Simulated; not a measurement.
# Cu2YGa, r2SCAN: a self-consistent calculation at fixed positions

Program: an electronic-structure code (development build), plane waves with its own PAW datasets. The cell is a known structure type with other elements put in, then strained and with its atoms displaced. It was generated, and needn't be a real material.

## Input

Lengths are in Å, energies in eV and positions fractional. Keys for the starting density, mixing and convergence are left out.

```yaml
crystal:
  lattice:
    - [0.002665, 3.257185, 3.241441]
    - [3.259468, -0.006253, 3.250359]
    - [3.240579, 3.247215, 0.012635]
  atoms:
    - { symbol: Cu, position: [0.264809, 0.247916, 0.231631] }
    - { symbol: Cu, position: [0.705263, 0.769162, 0.773527] }
    - { symbol: "Y", position: [0.445189, 0.483963, 0.546171] }
    - { symbol: Ga, position: [0.009007, 0.990516, 0.000906] }
kpoints:
  mp_grid: { grid: [5, 5, 5], shift: [0.5, 0.5, 0.5] }
magnetization:
  spin_polarized: false
scf:
  occupations: { method: cold, width: 0.1393 }
  lower_state_search: "off"
hamiltonian:
  pseudopotentials: { kind: paw }
  xc: r2scan
basis:
  ecutwfc: 500
```

## Result

- Free energy: -20913.5283 eV per cell, -5228.3821 eV per atom (its zero depends on the PAW datasets)
- Energy extrapolated to zero smearing: -20913.5295 eV per cell
- Valence electrons: 62
- k-points at the start of the run: 63
- Spin: not polarised

Electrons near each atom are the smooth valence density's integral over a sphere (radii in Å: Cu 1.40, Y 1.40, Ga 1.40). The spheres may overlap, only waves up to 11 Å⁻¹ are summed, and the values aren't ionic charges.

| Atom | Electrons |
|---|---|
| Cu 1 | 18.48 |
| Cu 2 | 18.47 |
| Y 3 | 9.02 |
| Ga 4 | 11.94 |

Long-wave Fourier components of the smooth valence density, as its integral over the cell times exp(-iG·r), in electrons:

| h k l | d, Å | Re | Im |
|---|---|---|---|
| 0 1 0 | 3.763 | 5.73 | -0.18 |
| 1 1 1 | 3.754 | 3.31 | -1.06 |
| 1 0 0 | 3.750 | -1.94 | -3.36 |
| 0 0 1 | 3.734 | 8.06 | 1.76 |
| 1 0 1 | 3.255 | -14.9 | -2.64 |
| 0 1 1 | 3.249 | -14.5 | 1.50 |
| 1 1 0 | 3.240 | -15.3 | 1.30 |
| 1 -1 0 | 2.305 | 35.3 | 3.58 |
| 1 2 1 | 2.302 | 36.2 | 0.58 |
| 2 1 1 | 2.298 | 35.4 | 4.18 |
| 0 1 -1 | 2.295 | 36.0 | 0.89 |
| 1 1 2 | 2.294 | 36.1 | -0.34 |
| 1 0 -1 | 2.286 | 34.2 | 4.32 |
| 1 -1 1 | 1.965 | 1.30 | -1.07 |

This state isn't known to be the ground state.
